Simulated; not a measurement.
# Pt3BPr, a composed functional: a self-consistent calculation at fixed positions

Program: an electronic-structure code (development build), plane waves with its own PAW datasets. The cell is strained, with displaced atoms. It was generated, and needn't be a real material.

## Input

Lengths are in Å, energies in eV and positions fractional. Keys for the starting density, mixing and convergence are left out.

```yaml
crystal:
  lattice:
    - [4.113714, -0.004715, 0.009218]
    - [-0.004715, 4.0703, -0.010585]
    - [0.011678, -0.013409, 5.101191]
  atoms:
    - { symbol: Pt, position: [0.990317, 0.447969, 0.506914] }
    - { symbol: Pt, position: [0.448361, 0.014061, 0.460576] }
    - { symbol: B, position: [0.520507, 0.490979, 0.646233] }
    - { symbol: Pr, position: [0.974124, 0.068938, 0.002282] }
    - { symbol: Pt, position: [0.513194, 0.501676, 0.119372] }
kpoints:
  mp_grid: { grid: [5, 5, 4], shift: [0.0, 0.0, 0.5] }
magnetization:
  spin_polarized: false
scf:
  occupations: { method: cold, width: 0.0225 }
  lower_state_search: "off"
hamiltonian:
  pseudopotentials: { kind: paw }
  xc: { exchange: { pbe: 0.67, b88: 0.33 }, correlation: pbe }
basis:
  ecutwfc: 420
```

## Result

- Free energy: -44710.5989 eV per cell, -8942.1198 eV per atom (its zero depends on the PAW datasets)
- Energy extrapolated to zero smearing: -44710.5988 eV per cell
- Valence electrons: 70
- k-points at the start of the run: 50
- Spin: not polarised

Electrons near each atom are the smooth valence density's integral over a sphere (radii in Å: Pt 1.40, B 1.15, Pr 1.40). The spheres may overlap, only waves up to 11 Å⁻¹ are summed, and the values aren't ionic charges.

| Atom | Electrons |
|---|---|
| Pt 1 | 17.19 |
| Pt 2 | 17.16 |
| B 3 | 2.90 |
| Pr 4 | 10.52 |
| Pt 5 | 17.16 |

Long-wave Fourier components of the smooth valence density, as its integral over the cell times exp(-iG·r), in electrons:

| h k l | d, Å | Re | Im |
|---|---|---|---|
| 0 0 1 | 5.101 | -10.4 | -11.5 |
| 1 0 0 | 4.114 | -6.90 | -0.80 |
| 0 1 0 | 4.070 | -7.59 | -8.89 |
| 1 0 1 | 3.209 | -2.89 | 14.1 |
| 1 0 -1 | 3.195 | -2.09 | -5.26 |
| 0 1 -1 | 3.190 | -2.34 | -1.01 |
| 0 1 1 | 3.174 | -2.34 | 5.41 |
| 1 -1 0 | 2.897 | -3.68 | 0.51 |
| 1 1 0 | 2.890 | -3.13 | -8.94 |
| 0 0 2 | 2.551 | 21.7 | -6.72 |
| 1 -1 1 | 2.526 | 24.8 | -0.63 |
| 1 1 -1 | 2.515 | 27.5 | 7.34 |
| 1 1 1 | 2.514 | 25.8 | 0.11 |
| 1 -1 -1 | 2.511 | 27.2 | 6.88 |

This state isn't known to be the ground state.
